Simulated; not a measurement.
# Au2EuSi2, r2SCAN: a self-consistent calculation at fixed positions

Program: an electronic-structure code (development build), plane waves with its own PAW datasets. The cell is a slab in vacuum. It was generated, and needn't be a real material.

## Input

Lengths are in Å, energies in eV and positions fractional. Keys for the starting density, mixing and convergence are left out.

```yaml
crystal:
  lattice:
    - [5.838261, 0.0, 0.0]
    - [-2.68274, -5.186399, 0.0]
    - [0.0, 0.0, 18.61967477]
  atoms:
    - { symbol: Au, position: [0.101886, 0.374882, 0.46900389] }
    - { symbol: Au, position: [0.586785, 0.875672, 0.45650636] }
    - { symbol: Eu, position: [0.646892, 0.369045, 0.53635601] }
    - { symbol: Si, position: [0.982184, 0.965877, 0.54349364] }
    - { symbol: Si, position: [0.231926, 0.778777, 0.53844523] }
kpoints:
  mp_grid: { grid: [4, 4, 1], shift: [0.5, 0.5, 0.0] }
magnetization:
  spin_polarized: false
scf:
  occupations: { method: fermi_dirac }
hamiltonian:
  pseudopotentials: { kind: paw }
  xc: r2scan
efield:
  axis: 3
  dipole_correction: true
  amplitude: -0.032
basis:
  ecutwfc: 500
```

## Result

- Free energy: -36376.2371 eV per cell, -7275.2474 eV per atom (its zero depends on the PAW datasets)
- Energy extrapolated to zero smearing: -36376.1463 eV per cell
- Valence electrons: 63
- k-points at the start of the run: 8
- Spin: not polarised

Electrons near each atom are the smooth valence density's integral over a sphere (radii in Å: Au 1.40, Eu 1.40, Si 1.40). The spheres may overlap, only waves up to 11 Å⁻¹ are summed, and the values aren't ionic charges.

| Atom | Electrons |
|---|---|
| Au 1 | 17.88 |
| Au 2 | 17.85 |
| Eu 3 | 14.68 |
| Si 4 | 3.30 |
| Si 5 | 3.49 |

Long-wave Fourier components of the smooth valence density, as its integral over the cell times exp(-iG·r), in electrons:

| h k l | d, Å | Re | Im |
|---|---|---|---|
| 0 0 1 | 18.620 | -60.1 | -2.97 |
| 0 0 2 | 9.310 | 52.2 | 5.80 |
| 0 0 3 | 6.207 | -40.9 | -8.28 |
| 0 1 0 | 5.186 | -5.83 | -6.56 |
| 1 0 0 | 5.186 | -5.79 | 6.96 |
| 0 1 1 | 4.996 | 8.10 | 4.57 |
| 0 1 -1 | 4.996 | 3.74 | 8.65 |
| 1 0 1 | 4.995 | 4.04 | -6.41 |
| 1 0 -1 | 4.995 | 6.85 | -6.81 |
| 1 -1 0 | 4.988 | -8.36 | 17.0 |
| 1 -1 1 | 4.818 | 18.1 | -15.2 |
| 1 -1 -1 | 4.818 | -2.08 | -17.4 |
| 0 0 4 | 4.655 | 28.4 | 10.1 |
| 0 1 2 | 4.531 | -10.3 | -2.81 |

This state isn't known to be the ground state.
